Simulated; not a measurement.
# KS2Cr, a composed functional: a self-consistent calculation at fixed positions

Program: an electronic-structure code (development build), plane waves with its own PAW datasets. The cell is a known structure type with other elements put in, at an estimated volume. It was generated, and needn't be a real material.

## Input

Lengths are in Å, energies in eV and positions fractional. Keys for the starting density, mixing and convergence are left out.

```yaml
crystal:
  lattice:
    - [3.544273, 0.0, 0.0]
    - [-1.772136, 1.023146, 8.244219]
    - [1.772136, -3.069437, 0.0]
  atoms:
    - { symbol: K, position: [0.5, 0.5, 0.5] }
    - { symbol: S, position: [0.264, 0.792, 0.264] }
    - { symbol: S, position: [0.736, 0.208, 0.736] }
    - { symbol: Cr, position: [0.0, 0.0, 0.0], spin: 3.0 }
kpoints:
  mp_grid: { grid: [4, 1, 4], shift: [0, 0, 0] }
magnetization:
  spin_polarized: true
scf:
  occupations: { method: fermi_dirac }
hamiltonian:
  pseudopotentials: { kind: paw }
  xc:
    exchange: pbe
    correlation: pbe
    exx: { coeff: 0.26, omega: 0.256 }
basis:
  ecutwfc: 420
```

## Result

The hybrid ran on the mesh above. Its free energy and density were then corrected to a 6×3×6 mesh, by adding the change that a PBE run showed between the two meshes.

- Free energy: -6723.6912 eV per cell, -1680.9228 eV per atom (its zero depends on the PAW datasets)
- Valence electrons: 35
- k-points at the start of the run: 7
- Spin: collinear
- Total spin moment of the cell: about 3.0 μB

Electrons near each atom are the smooth valence density's integral over a sphere (radii in Å: K 1.40, S 1.32, Cr 1.40). The spheres may overlap, only waves up to 11 Å⁻¹ are summed, and the values aren't ionic charges. The spin moments are the program's own, from other spheres that don't overlap.

| Atom | Electrons | Spin moment, μB |
|---|---|---|
| K 1 | 7.87 | -0.01 |
| S 2 | 5.26 | -0.20 |
| S 3 | 5.26 | -0.20 |
| Cr 4 | 12.70 | 3.23 |

Long-wave Fourier components of the smooth valence density, as its integral over the cell times exp(-iG·r), in electrons:

| h k l | d, Å | Re | Im |
|---|---|---|---|
| 0 1 0 | 8.244 | 7.87 | 0.00 |
| 0 2 0 | 4.122 | 10.1 | 0.00 |
| 0 0 1 | 3.046 | 3.74 | 0.00 |
| 1 -1 1 | 3.046 | 3.74 | 0.00 |
| 1 0 0 | 3.046 | 3.74 | 0.00 |
| 0 1 -1 | 2.979 | 9.11 | 0.00 |
| 1 0 1 | 2.979 | 9.11 | 0.00 |
| 1 -1 0 | 2.979 | 9.11 | 0.00 |
| 0 1 1 | 2.749 | 17.6 | 0.00 |
| 1 -2 1 | 2.749 | 17.5 | 0.00 |
| 1 1 0 | 2.749 | 17.6 | 0.00 |
| 0 3 0 | 2.748 | 0.99 | 0.00 |
| 0 2 -1 | 2.608 | 2.36 | 0.00 |
| 1 1 1 | 2.608 | 2.36 | 0.00 |

This state isn't known to be the ground state.
